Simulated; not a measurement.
# Ba2Ti2O6, r2SCAN: a self-consistent calculation at fixed positions

Program: an electronic-structure code (development build), plane waves with its own PAW datasets. The cell matches entry 1507756 of the Crystallography Open Database, at 0.961 times its volume per atom.

## Input

Lengths are in Å, energies in eV and positions fractional. Keys for the starting density, mixing and convergence are left out.

```yaml
crystal:
  lattice:
    - [3.94682692, 0.0, 0.0]
    - [0.0, 7.89365384, 0.0]
    - [0.0, 0.0, 3.96370003]
  atoms:
    - { symbol: Ba, position: [0.0, 0.0, 0.0] }
    - { symbol: Ba, position: [0.0, 0.5, 0.0] }
    - { symbol: Ti, position: [0.5, 0.25, 0.482] }
    - { symbol: Ti, position: [0.5, 0.75, 0.482] }
    - { symbol: O, position: [0.5, 0.25, 0.016] }
    - { symbol: O, position: [0.5, 0.75, 0.016] }
    - { symbol: O, position: [0.5, 0.0, 0.515] }
    - { symbol: O, position: [0.5, 0.5, 0.515] }
    - { symbol: O, position: [0.0, 0.25, 0.515] }
    - { symbol: O, position: [0.0, 0.75, 0.515] }
kpoints:
  mp_grid: { grid: [5, 3, 5], shift: [0.5, 0.0, 0.5] }
magnetization:
  spin_polarized: true
scf:
  occupations: { method: fermi_dirac }
hamiltonian:
  pseudopotentials: { kind: paw }
  xc: r2scan
basis:
  ecutwfc: 500
```

## Result

- Free energy: -20367.5134 eV per cell, -2036.7513 eV per atom (its zero depends on the PAW datasets)
- Energy extrapolated to zero smearing: -20367.5134 eV per cell
- Valence electrons: 80
- k-points at the start of the run: 18
- Spin: collinear, with every site's spin moment under 0.01 μB

Electrons near each atom are the smooth valence density's integral over a sphere (radii in Å: Ba 1.40, Ti 1.40, O 0.95). The spheres may overlap, only waves up to 11 Å⁻¹ are summed, and the values aren't ionic charges.

| Atom | Electrons |
|---|---|
| Ba 1 | 7.47 |
| Ba 2 | 7.47 |
| Ti 3 | 11.93 |
| Ti 4 | 11.93 |
| O 5 | 5.78 |
| O 6 | 5.78 |
| O 7 | 5.77 |
| O 8 | 5.77 |
| O 9 | 5.77 |
| O 10 | 5.77 |

Long-wave Fourier components of the smooth valence density, as its integral over the cell times exp(-iG·r), in electrons:

| h k l | d, Å | Re | Im |
|---|---|---|---|
| 0 0 1 | 3.964 | -16.9 | -1.06 |
| 0 2 0 | 3.947 | -17.0 | 0.00 |
| 1 0 0 | 3.947 | -17.0 | 0.00 |
| 0 2 1 | 2.797 | 10.7 | 2.45 |
| 0 2 -1 | 2.797 | 10.7 | -2.45 |
| 1 0 1 | 2.797 | 10.7 | 2.45 |
| 1 0 -1 | 2.797 | 10.7 | -2.45 |
| 1 2 0 | 2.791 | 10.7 | 0.00 |
| 1 -2 0 | 2.791 | 10.7 | 0.00 |
| 1 2 1 | 2.282 | 13.9 | -3.39 |
| 1 2 -1 | 2.282 | 13.9 | 3.39 |
| 1 -2 1 | 2.282 | 13.9 | -3.39 |
| 1 -2 -1 | 2.282 | 13.9 | 3.39 |
| 0 0 2 | 1.982 | 28.7 | -1.44 |

This state isn't known to be the ground state.
